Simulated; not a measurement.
# Ga4Cl8H4, a composed functional: a self-consistent calculation at fixed positions

Program: an electronic-structure code (development build), plane waves with its own PAW datasets. The cell is a known structure type with other elements put in, at an estimated volume, with no exact symmetry. It was generated, and needn't be a real material.

## Input

Lengths are in Å, energies in eV and positions fractional. Keys for the starting density, mixing and convergence are left out.

```yaml
crystal:
  lattice:
    - [6.29513602, 0.12060317, 0.04843123]
    - [3.03156327, -6.18402715, -0.0030329]
    - [0.53930607, -0.03331333, -9.74226817]
  atoms:
    - { symbol: Ga, position: [0.355819, 0.712176, 0.447923] }
    - { symbol: Ga, position: [0.921243, 0.735361, 0.063695] }
    - { symbol: Ga, position: [0.682522, 0.235906, 0.596476] }
    - { symbol: Ga, position: [0.086398, 0.252334, 0.926358] }
    - { symbol: Cl, position: [0.969196, 0.790468, 0.410055] }
    - { symbol: Cl, position: [0.239114, 0.780364, 0.081895] }
    - { symbol: Cl, position: [0.034266, 0.211984, 0.567493] }
    - { symbol: Cl, position: [0.763384, 0.222951, 0.910719] }
    - { symbol: Cl, position: [0.437965, 0.629746, 0.642615] }
    - { symbol: Cl, position: [0.911784, 0.633544, 0.854085] }
    - { symbol: Cl, position: [0.581807, 0.351849, 0.37118] }
    - { symbol: Cl, position: [0.051359, 0.359767, 0.152715] }
    - { symbol: H, position: [0.404578, 0.896161, 0.371805] }
    - { symbol: H, position: [0.695999, 0.894687, 0.114551] }
    - { symbol: H, position: [0.605521, 0.111116, 0.626016] }
    - { symbol: H, position: [0.286806, 0.113812, 0.861941] }
kpoints:
  mp_grid: { grid: [3, 3, 2], shift: [0.5, 0.5, 0.5] }
magnetization:
  spin_polarized: false
scf:
  occupations: { method: fermi_dirac }
  lower_state_search: "off"
hamiltonian:
  pseudopotentials: { kind: paw }
  xc: { exchange: r2scan, correlation: pbesol }
total_charge: 2
basis:
  ecutwfc: 500
```

## Result

- Free energy: -23948.8583 eV per cell, -1496.8036 eV per atom (its zero depends on the PAW datasets)
- Energy extrapolated to zero smearing: -23948.6132 eV per cell
- Valence electrons: 110
- k-points at the start of the run: 9
- Spin: not polarised

Electrons near each atom are the smooth valence density's integral over a sphere (radii in Å: Ga 1.40, Cl 1.28, H 0.66). The spheres may overlap, only waves up to 11 Å⁻¹ are summed, and the values aren't ionic charges.

| Atom | Electrons |
|---|---|
| Ga 1 | 12.40 |
| Ga 2 | 12.32 |
| Ga 3 | 12.47 |
| Ga 4 | 12.36 |
| Cl 5 | 6.06 |
| Cl 6 | 6.13 |
| Cl 7 | 6.15 |
| Cl 8 | 6.19 |
| Cl 9 | 6.36 |
| Cl 10 | 6.22 |
| Cl 11 | 6.17 |
| Cl 12 | 6.15 |
| H 13 | 0.61 |
| H 14 | 0.69 |
| H 15 | 0.96 |
| H 16 | 0.77 |

Long-wave Fourier components of the smooth valence density, as its integral over the cell times exp(-iG·r), in electrons:

| h k l | d, Å | Re | Im |
|---|---|---|---|
| 0 0 1 | 9.746 | -0.51 | 3.47 |
| 0 1 0 | 6.241 | -10.4 | -1.06 |
| 1 0 0 | 5.701 | 18.2 | 2.69 |
| 1 1 0 | 5.529 | 17.8 | -1.00 |
| 0 1 1 | 5.276 | 18.4 | 1.24 |
| 0 1 -1 | 5.235 | -17.7 | -0.66 |
| 1 0 1 | 5.008 | 23.4 | -1.57 |
| 1 1 1 | 4.907 | -24.9 | 1.26 |
| 0 0 2 | 4.873 | 32.7 | -1.37 |
| 1 0 -1 | 4.839 | 39.0 | 1.50 |
| 1 1 -1 | 4.717 | -38.3 | -2.60 |
| 0 1 2 | 3.857 | 2.91 | 2.91 |
| 0 1 -2 | 3.825 | 1.25 | 5.82 |
| 1 0 2 | 3.779 | 15.1 | -1.67 |

This state isn't known to be the ground state.
